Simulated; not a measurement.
# ThAu2In, a composed functional with spin-orbit coupling: a self-consistent calculation at fixed positions

Program: an electronic-structure code (development build), plane waves with its own PAW datasets. The cell is strained, with displaced atoms. It was generated, and needn't be a real material.

## Input

Lengths are in Å, energies in eV and positions fractional. Keys for the starting density, mixing and convergence are left out.

```yaml
crystal:
  lattice:
    - [-0.246475, 3.383914, 3.724721]
    - [3.521141, -0.180253, 3.658499]
    - [3.435557, 3.232109, -0.09467]
  atoms:
    - { symbol: Th, position: [0.495631, 0.535089, 0.491701] }
    - { symbol: Au, position: [0.229823, 0.265176, 0.272916] }
    - { symbol: Au, position: [0.725574, 0.767057, 0.770874] }
    - { symbol: In, position: [0.989025, 0.016345, 0.983671] }
kpoints:
  mp_grid: { grid: [3, 3, 3], shift: [0, 0, 0] }
magnetization:
  noncollinear: true
  spin_orbit: true
scf:
  occupations: { method: fermi_dirac, width: 0.0457 }
hamiltonian:
  pseudopotentials: { kind: paw_fr }
  xc:
    exchange: hjs_pbesol
    correlation: pbesol
    exx: { coeff: 0.233, omega: 0.171 }
basis:
  ecutwfc: 420
```

## Result

The hybrid ran on the mesh above. Its free energy and density were then corrected to a 4×4×5 mesh, by adding the change that a PBEsol run showed between the two meshes.

- Free energy: -44798.7726 eV per cell, -11199.6932 eV per atom (its zero depends on the PAW datasets)
- Valence electrons: 63
- k-points at the start of the run: 14
- Spin: spinor wavefunctions, with every site's spin moment under 0.01 μB

Electrons near each atom are the smooth valence density's integral over a sphere (radii in Å: Th 1.40, Au 1.40, In 1.40). The spheres may overlap, only waves up to 11 Å⁻¹ are summed, and the values aren't ionic charges.

| Atom | Electrons |
|---|---|
| Th 1 | 8.45 |
| Au 2 | 17.93 |
| Au 3 | 17.95 |
| In 4 | 11.45 |

Long-wave Fourier components of the smooth valence density, as its integral over the cell times exp(-iG·r), in electrons:

| h k l | d, Å | Re | Im |
|---|---|---|---|
| 1 0 0 | 4.303 | 2.73 | 0.44 |
| 0 1 0 | 4.209 | 3.49 | 0.40 |
| 0 0 1 | 4.050 | 3.08 | 0.65 |
| 1 1 1 | 3.918 | 3.84 | 1.42 |
| 1 1 0 | 3.736 | -13.3 | -2.47 |
| 0 1 1 | 3.587 | -12.4 | 5.51 |
| 1 0 1 | 3.387 | -13.0 | 1.75 |
| 1 0 -1 | 2.647 | 29.3 | 5.41 |
| 1 -1 0 | 2.588 | 28.5 | 6.58 |
| 1 2 1 | 2.532 | 27.9 | -4.97 |
| 0 1 -1 | 2.523 | 28.1 | -1.21 |
| 2 1 1 | 2.495 | 27.8 | 1.40 |
| 1 1 2 | 2.353 | 25.1 | -3.38 |
| 2 1 0 | 2.265 | 4.24 | 0.59 |

This state isn't known to be the ground state.
